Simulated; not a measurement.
# ScGa3, PBE: a self-consistent calculation at fixed positions

Program: an electronic-structure code (development build), plane waves with its own PAW datasets. The cell is disordered. It was generated, and needn't be a real material.

## Input

Lengths are in Å, energies in eV and positions fractional. Keys for the starting density, mixing and convergence are left out.

```yaml
crystal:
  lattice:
    - [3.766631, 0.645279, -0.292048]
    - [-0.383315, 4.442584, -0.241917]
    - [0.075591, -0.667211, 4.683831]
  atoms:
    - { symbol: Sc, position: [0.536255, 0.853842, 0.913571] }
    - { symbol: Ga, position: [0.702994, 0.341545, 0.384787] }
    - { symbol: Ga, position: [0.073127, 0.373059, 0.864424] }
    - { symbol: Ga, position: [0.13731, 0.741087, 0.364782] }
kpoints:
  mp_grid: { grid: [5, 4, 4], shift: [0.0, 0.0, 0.0] }
magnetization:
  spin_polarized: false
scf:
  occupations: { method: fermi_dirac, width: 0.0702 }
  lower_state_search: "off"
hamiltonian:
  pseudopotentials: { kind: paw }
  xc: pbe
basis:
  ecutwfc: 420
```

## Result

- Free energy: -13485.8076 eV per cell, -3371.4519 eV per atom (its zero depends on the PAW datasets)
- Energy extrapolated to zero smearing: -13485.7929 eV per cell
- Valence electrons: 50
- k-points at the start of the run: 42
- Spin: not polarised

Electrons near each atom are the smooth valence density's integral over a sphere (radii in Å: Sc 1.40, Ga 1.40). The spheres may overlap, only waves up to 11 Å⁻¹ are summed, and the values aren't ionic charges.

| Atom | Electrons |
|---|---|
| Sc 1 | 9.48 |
| Ga 2 | 12.02 |
| Ga 3 | 12.08 |
| Ga 4 | 12.06 |

Long-wave Fourier components of the smooth valence density, as its integral over the cell times exp(-iG·r), in electrons:

| h k l | d, Å | Re | Im |
|---|---|---|---|
| 0 0 1 | 4.630 | -1.00 | -2.88 |
| 0 1 0 | 4.368 | -8.95 | 0.48 |
| 1 0 0 | 3.809 | 5.46 | -0.86 |
| 0 1 -1 | 3.528 | -0.74 | -1.09 |
| 1 0 -1 | 3.045 | -4.74 | -3.70 |
| 1 1 0 | 2.980 | 1.87 | -3.25 |
| 0 1 1 | 2.914 | 7.07 | 0.44 |
| 1 0 1 | 2.848 | 1.21 | -2.98 |
| 1 -1 0 | 2.773 | -17.6 | 1.62 |
| 1 1 -1 | 2.744 | -26.5 | 11.4 |
| 1 -1 1 | 2.457 | -11.2 | 22.1 |
| 1 1 1 | 2.321 | -11.0 | -22.7 |
| 0 0 2 | 2.315 | 1.23 | 27.2 |
| 1 -1 -1 | 2.308 | 19.6 | 11.0 |

This state isn't known to be the ground state.
